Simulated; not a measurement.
# Sr4O4, r2SCAN: a self-consistent calculation at fixed positions

Program: an electronic-structure code (development build), plane waves with its own PAW datasets. The cell is strained, with displaced atoms. It was generated, and needn't be a real material.

## Input

Lengths are in Å, energies in eV and positions fractional. Keys for the starting density, mixing and convergence are left out.

```yaml
crystal:
  lattice:
    - [-5.011426, -0.015616, -0.074653]
    - [0.074653, -0.028102, 5.10836]
    - [2.558656, 5.14501, 2.563404]
  atoms:
    - { symbol: Sr, position: [0.002669, 0.997298, 0.99923] }
    - { symbol: Sr, position: [0.495459, 0.506445, 0.988191] }
    - { symbol: Sr, position: [0.752715, 0.758034, 0.493771] }
    - { symbol: Sr, position: [0.240118, 0.241361, 0.497908] }
    - { symbol: O, position: [0.767256, 0.25565, 0.500474] }
    - { symbol: O, position: [0.244725, 0.755072, 0.49793] }
    - { symbol: O, position: [0.991901, 0.498171, 0.000609] }
    - { symbol: O, position: [0.504603, 0.991922, 0.993673] }
kpoints:
  mp_grid: { grid: [4, 4, 4], shift: [0.5, 0.0, 0.0] }
magnetization:
  spin_polarized: false
scf:
  occupations: { method: fermi_dirac }
  lower_state_search: "off"
hamiltonian:
  pseudopotentials: { kind: paw }
  xc: r2scan
basis:
  ecutwfc: 500
```

## Result

- Free energy: -16508.0070 eV per cell, -2063.5009 eV per atom (its zero depends on the PAW datasets)
- Energy extrapolated to zero smearing: -16508.0070 eV per cell
- Valence electrons: 64
- k-points at the start of the run: 32
- Spin: not polarised

Electrons near each atom are the smooth valence density's integral over a sphere (radii in Å: Sr 1.40, O 0.95). The spheres may overlap, only waves up to 11 Å⁻¹ are summed, and the values aren't ionic charges.

| Atom | Electrons |
|---|---|
| Sr 1 | 8.17 |
| Sr 2 | 8.17 |
| Sr 3 | 8.16 |
| Sr 4 | 8.19 |
| O 5 | 5.68 |
| O 6 | 5.69 |
| O 7 | 5.68 |
| O 8 | 5.69 |

Long-wave Fourier components of the smooth valence density, as its integral over the cell times exp(-iG·r), in electrons:

| h k l | d, Å | Re | Im |
|---|---|---|---|
| 0 0 1 | 5.151 | -0.02 | 0.34 |
| 0 1 0 | 4.596 | 0.69 | 0.60 |
| 0 1 1 | 4.555 | -0.44 | 0.38 |
| 1 0 -1 | 4.517 | -1.40 | 0.89 |
| 1 0 0 | 4.494 | 1.32 | 0.12 |
| 1 -1 -1 | 3.630 | 0.02 | 0.12 |
| 1 1 0 | 3.524 | 0.01 | -1.49 |
| 1 -1 0 | 2.972 | 0.11 | 0.57 |
| 1 -1 -2 | 2.963 | 0.12 | -0.22 |
| 1 1 -1 | 2.925 | -0.04 | 0.04 |
| 1 1 1 | 2.892 | -0.09 | 0.81 |
| 0 1 -1 | 2.864 | -0.61 | 0.55 |
| 1 0 -2 | 2.841 | 1.10 | 1.09 |
| 0 1 2 | 2.835 | 0.07 | 0.22 |

This state isn't known to be the ground state.
